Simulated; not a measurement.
# HfF6Rb2, a composed functional: a self-consistent calculation at fixed positions

Program: an electronic-structure code (development build), plane waves with its own PAW datasets. The cell is a slab in vacuum. It was generated, and needn't be a real material.

## Input

Lengths are in Å, energies in eV and positions fractional. Keys for the starting density, mixing and convergence are left out.

```yaml
crystal:
  lattice:
    - [6.18237, 0.0, 0.0]
    - [0.42779, 4.577765, 0.0]
    - [0.0, 0.0, 20.43499642]
  atoms:
    - { symbol: Hf, position: [0.745646, 0.989409, 0.4998244] }
    - { symbol: F, position: [0.500185, 0.216405, 0.5442216] }
    - { symbol: F, position: [0.008687, 0.235926, 0.54297217] }
    - { symbol: F, position: [0.747084, 0.234799, 0.4159531] }
    - { symbol: F, position: [0.989345, 0.798982, 0.45450723] }
    - { symbol: F, position: [0.749189, 0.801926, 0.58404691] }
    - { symbol: F, position: [0.516133, 0.811355, 0.45952822] }
    - { symbol: Rb, position: [0.259735, 0.688209, 0.58368327] }
    - { symbol: Rb, position: [0.252796, 0.310862, 0.41615745] }
kpoints:
  mp_grid: { grid: [3, 4, 1], shift: [0.5, 0.5, 0.0] }
magnetization:
  spin_polarized: false
scf:
  occupations: { method: cold, width: 0.2658 }
  lower_state_search: "off"
hamiltonian:
  pseudopotentials: { kind: paw }
  xc: { exchange: r2scan, correlation: pbesol }
efield:
  axis: 3
  dipole_correction: true
  amplitude: -0.276
basis:
  ecutwfc: 500
```

## Result

- Free energy: -27196.4806 eV per cell, -3021.8312 eV per atom (its zero depends on the PAW datasets)
- Energy extrapolated to zero smearing: -27196.4806 eV per cell
- Valence electrons: 86
- k-points at the start of the run: 6
- Spin: not polarised

Electrons near each atom are the smooth valence density's integral over a sphere (radii in Å: Hf 1.40, F 0.96, Rb 1.40). The spheres may overlap, only waves up to 11 Å⁻¹ are summed, and the values aren't ionic charges.

| Atom | Electrons |
|---|---|
| Hf 1 | 24.72 |
| F 2 | 6.81 |
| F 3 | 6.74 |
| F 4 | 6.76 |
| F 5 | 6.83 |
| F 6 | 6.81 |
| F 7 | 6.83 |
| Rb 8 | 7.47 |
| Rb 9 | 7.46 |

Long-wave Fourier components of the smooth valence density, as its integral over the cell times exp(-iG·r), in electrons:

| h k l | d, Å | Re | Im |
|---|---|---|---|
| 0 0 1 | 20.435 | -79.9 | 0.06 |
| 0 0 2 | 10.217 | 63.5 | -0.11 |
| 0 0 3 | 6.812 | -41.7 | 0.12 |
| 1 0 0 | 6.156 | -1.26 | 23.1 |
| 1 0 1 | 5.894 | 1.64 | -23.3 |
| 1 0 -1 | 5.894 | 0.75 | -22.6 |
| 1 0 2 | 5.273 | -1.88 | 23.0 |
| 1 0 -2 | 5.273 | -0.20 | 21.8 |
| 0 0 4 | 5.109 | 20.4 | -0.10 |
| 0 1 0 | 4.578 | 25.4 | 0.30 |
| 1 0 3 | 4.567 | 2.00 | -21.9 |
| 1 0 -3 | 4.567 | -0.27 | -20.5 |
| 0 1 1 | 4.467 | -30.5 | -0.32 |
| 0 1 -1 | 4.467 | -20.0 | -0.46 |

This state isn't known to be the ground state.
